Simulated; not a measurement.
# Ga9K3, PBE with spin-orbit coupling: a self-consistent calculation at fixed positions

Program: an electronic-structure code (development build), plane waves with its own PAW datasets. The cell is strained, with displaced atoms. It was generated, and needn't be a real material.

## Input

Lengths are in Å, energies in eV and positions fractional. Keys for the starting density, mixing and convergence are left out.

```yaml
crystal:
  lattice:
    - [0.103062, 6.356857, 0.106375]
    - [6.405974, 0.103062, 0.194376]
    - [3.025418, 3.104582, -7.129003]
  atoms:
    - { symbol: Ga, position: [0.427872, 0.731454, 0.203725] }
    - { symbol: Ga, position: [0.301533, 0.636428, 0.775099] }
    - { symbol: Ga, position: [0.403426, 0.118062, 0.217547] }
    - { symbol: Ga, position: [0.883, 0.612234, 0.789891] }
    - { symbol: Ga, position: [0.24273, 0.411836, 0.546343] }
    - { symbol: Ga, position: [0.539907, 0.763525, 0.463358] }
    - { symbol: Ga, position: [0.195285, 0.01654, 0.560118] }
    - { symbol: Ga, position: [0.987717, 0.766585, 0.426123] }
    - { symbol: K, position: [0.871213, 0.39334, 0.266059] }
    - { symbol: K, position: [0.666112, 0.056746, 0.771655] }
    - { symbol: K, position: [0.007301, 0.94916, 0.005756] }
    - { symbol: Ga, position: [0.499188, 0.496299, 0.986539] }
kpoints:
  mp_grid: { grid: [3, 3, 3], shift: [0.0, 0.0, 0.0] }
magnetization:
  noncollinear: true
  spin_orbit: true
scf:
  occupations: { method: fermi_dirac }
hamiltonian:
  pseudopotentials: { kind: paw_fr }
  xc: pbe
basis:
  ecutwfc: 420
```

## Result

- Free energy: -38661.9428 eV per cell, -3221.8286 eV per atom (its zero depends on the PAW datasets)
- Energy extrapolated to zero smearing: -38661.8820 eV per cell
- Valence electrons: 144
- k-points at the start of the run: 14
- Spin: spinor wavefunctions, with every site's spin moment under 0.01 μB

Electrons near each atom are the smooth valence density's integral over a sphere (radii in Å: Ga 1.40, K 1.40). The spheres may overlap, only waves up to 11 Å⁻¹ are summed, and the values aren't ionic charges.

| Atom | Electrons |
|---|---|
| Ga 1 | 12.08 |
| Ga 2 | 12.16 |
| Ga 3 | 12.06 |
| Ga 4 | 12.04 |
| Ga 5 | 11.92 |
| Ga 6 | 12.09 |
| Ga 7 | 12.06 |
| Ga 8 | 11.91 |
| K 9 | 7.86 |
| K 10 | 7.87 |
| K 11 | 7.87 |
| Ga 12 | 12.20 |

Long-wave Fourier components of the smooth valence density, as its integral over the cell times exp(-iG·r), in electrons:

| h k l | d, Å | Re | Im |
|---|---|---|---|
| 0 0 1 | 7.266 | -14.3 | 0.69 |
| 0 1 0 | 5.989 | -8.93 | 31.0 |
| 1 0 0 | 5.891 | -13.2 | -22.5 |
| 1 0 1 | 5.752 | -12.8 | 28.0 |
| 0 1 1 | 5.726 | -12.9 | -18.6 |
| 1 1 1 | 4.577 | 1.99 | 7.83 |
| 1 -1 0 | 4.439 | 6.26 | -1.32 |
| 1 1 0 | 3.996 | 2.65 | -2.75 |
| 0 1 -1 | 3.980 | -4.17 | 3.93 |
| 1 0 -1 | 3.914 | -10.8 | 1.10 |
| 1 -1 1 | 3.821 | -4.54 | -0.09 |
| 1 0 2 | 3.793 | -14.6 | -0.01 |
| 1 1 2 | 3.761 | 4.30 | 1.97 |
| 1 -1 -1 | 3.755 | 6.30 | -5.72 |

This state isn't known to be the ground state.
